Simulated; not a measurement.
# Rh3Pa, a composed functional: a self-consistent calculation at fixed positions

Program: an electronic-structure code (development build), plane waves with its own PAW datasets. The cell is a known structure type with other elements put in, at an estimated volume. It was generated, and needn't be a real material.

## Input

Lengths are in Å, energies in eV and positions fractional. Keys for the starting density, mixing and convergence are left out.

```yaml
crystal:
  lattice:
    - [3.982342, 0.0, 0.0]
    - [0.0, 3.982342, 0.0]
    - [0.0, 0.0, 3.982342]
  atoms:
    - { symbol: Rh, position: [0.0, 0.5, 0.5] }
    - { symbol: Rh, position: [0.5, 0.0, 0.5] }
    - { symbol: Rh, position: [0.5, 0.5, 0.0] }
    - { symbol: Pa, position: [0.0, 0.0, 0.0] }
kpoints:
  mp_grid: { grid: [5, 5, 5], shift: [0.0, 0.0, 0.0] }
magnetization:
  spin_polarized: false
scf:
  occupations: { method: gaussian, width: 0.0254 }
  lower_state_search: "off"
hamiltonian:
  pseudopotentials: { kind: paw }
  xc: { exchange: r2scan, correlation: pbesol }
basis:
  ecutwfc: 500
```

## Result

- Free energy: -32946.6167 eV per cell, -8236.6542 eV per atom (its zero depends on the PAW datasets)
- Energy extrapolated to zero smearing: -32946.6164 eV per cell
- Valence electrons: 64
- k-points at the start of the run: 10
- Spin: not polarised

Electrons near each atom are the smooth valence density's integral over a sphere (radii in Å: Rh 1.40, Pa 1.40). The spheres may overlap, only waves up to 11 Å⁻¹ are summed, and the values aren't ionic charges.

| Atom | Electrons |
|---|---|
| Rh 1 | 16.57 |
| Rh 2 | 16.57 |
| Rh 3 | 16.57 |
| Pa 4 | 10.01 |

Long-wave Fourier components of the smooth valence density, as its integral over the cell times exp(-iG·r), in electrons:

| h k l | d, Å | Re | Im |
|---|---|---|---|
| 0 0 1 | 3.982 | -5.94 | 0.00 |
| 0 1 0 | 3.982 | -5.94 | 0.00 |
| 1 0 0 | 3.982 | -5.94 | 0.00 |
| 0 1 1 | 2.816 | -6.06 | 0.00 |
| 0 1 -1 | 2.816 | -6.06 | 0.00 |
| 1 0 1 | 2.816 | -6.06 | 0.00 |
| 1 0 -1 | 2.816 | -6.06 | 0.00 |
| 1 1 0 | 2.816 | -6.06 | 0.00 |
| 1 -1 0 | 2.816 | -6.06 | 0.00 |
| 1 1 1 | 2.299 | 26.9 | 0.00 |
| 1 1 -1 | 2.299 | 26.9 | 0.00 |
| 1 -1 1 | 2.299 | 26.9 | 0.00 |
| 1 -1 -1 | 2.299 | 26.9 | 0.00 |
| 0 0 2 | 1.991 | 21.4 | 0.00 |

This state isn't known to be the ground state.
